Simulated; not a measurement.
# PdZn, PBE: a self-consistent calculation at fixed positions

Program: an electronic-structure code (development build), plane waves with its own PAW datasets. The cell is a known structure type with other elements put in, then strained and with its atoms displaced. It was generated, and needn't be a real material.

## Input

Lengths are in Å, energies in eV and positions fractional. Keys for the starting density, mixing and convergence are left out.

```yaml
crystal:
  lattice:
    - [2.803586, 0.004109, 0.00288]
    - [0.004109, 2.769571, 0.028678]
    - [0.00353, 0.035147, 3.474447]
  atoms:
    - { symbol: Pd, position: [0.000578, 0.993564, 0.038706] }
    - { symbol: Zn, position: [0.497972, 0.505948, 0.505822] }
kpoints:
  mp_grid: { grid: [6, 6, 5], shift: [0.0, 0.5, 0.5] }
magnetization:
  spin_polarized: false
scf:
  occupations: { method: fermi_dirac }
  lower_state_search: "off"
hamiltonian:
  pseudopotentials: { kind: paw }
  xc: pbe
basis:
  ecutwfc: 420
```

## Result

- Free energy: -10292.8688 eV per cell, -5146.4344 eV per atom (its zero depends on the PAW datasets)
- Energy extrapolated to zero smearing: -10292.8580 eV per cell
- Valence electrons: 30
- k-points at the start of the run: 90
- Spin: not polarised

Electrons near each atom are the smooth valence density's integral over a sphere (radii in Å: Pd 1.40, Zn 1.40). The spheres may overlap, only waves up to 11 Å⁻¹ are summed, and the values aren't ionic charges.

| Atom | Electrons |
|---|---|
| Pd 1 | 17.55 |
| Zn 2 | 11.57 |

Long-wave Fourier components of the smooth valence density, as its integral over the cell times exp(-iG·r), in electrons:

| h k l | d, Å | Re | Im |
|---|---|---|---|
| 0 0 1 | 3.474 | 3.48 | -2.80 |
| 1 0 0 | 2.804 | 2.89 | -0.14 |
| 0 1 0 | 2.769 | 2.83 | 0.75 |
| 0 1 1 | 2.187 | 15.0 | -2.19 |
| 1 0 1 | 2.184 | 14.9 | -2.20 |
| 1 0 -1 | 2.180 | 14.9 | 2.31 |
| 0 1 -1 | 2.144 | 14.5 | 2.28 |
| 1 1 0 | 1.973 | 13.5 | 0.11 |
| 1 -1 0 | 1.967 | 13.5 | 0.00 |
| 0 0 2 | 1.737 | 10.7 | -3.12 |
| 1 1 1 | 1.728 | 0.05 | -0.84 |
| 1 -1 -1 | 1.722 | 0.05 | 0.65 |
| 1 1 -1 | 1.704 | -0.13 | 1.48 |
| 1 -1 1 | 1.702 | -0.15 | -1.66 |

This state isn't known to be the ground state.
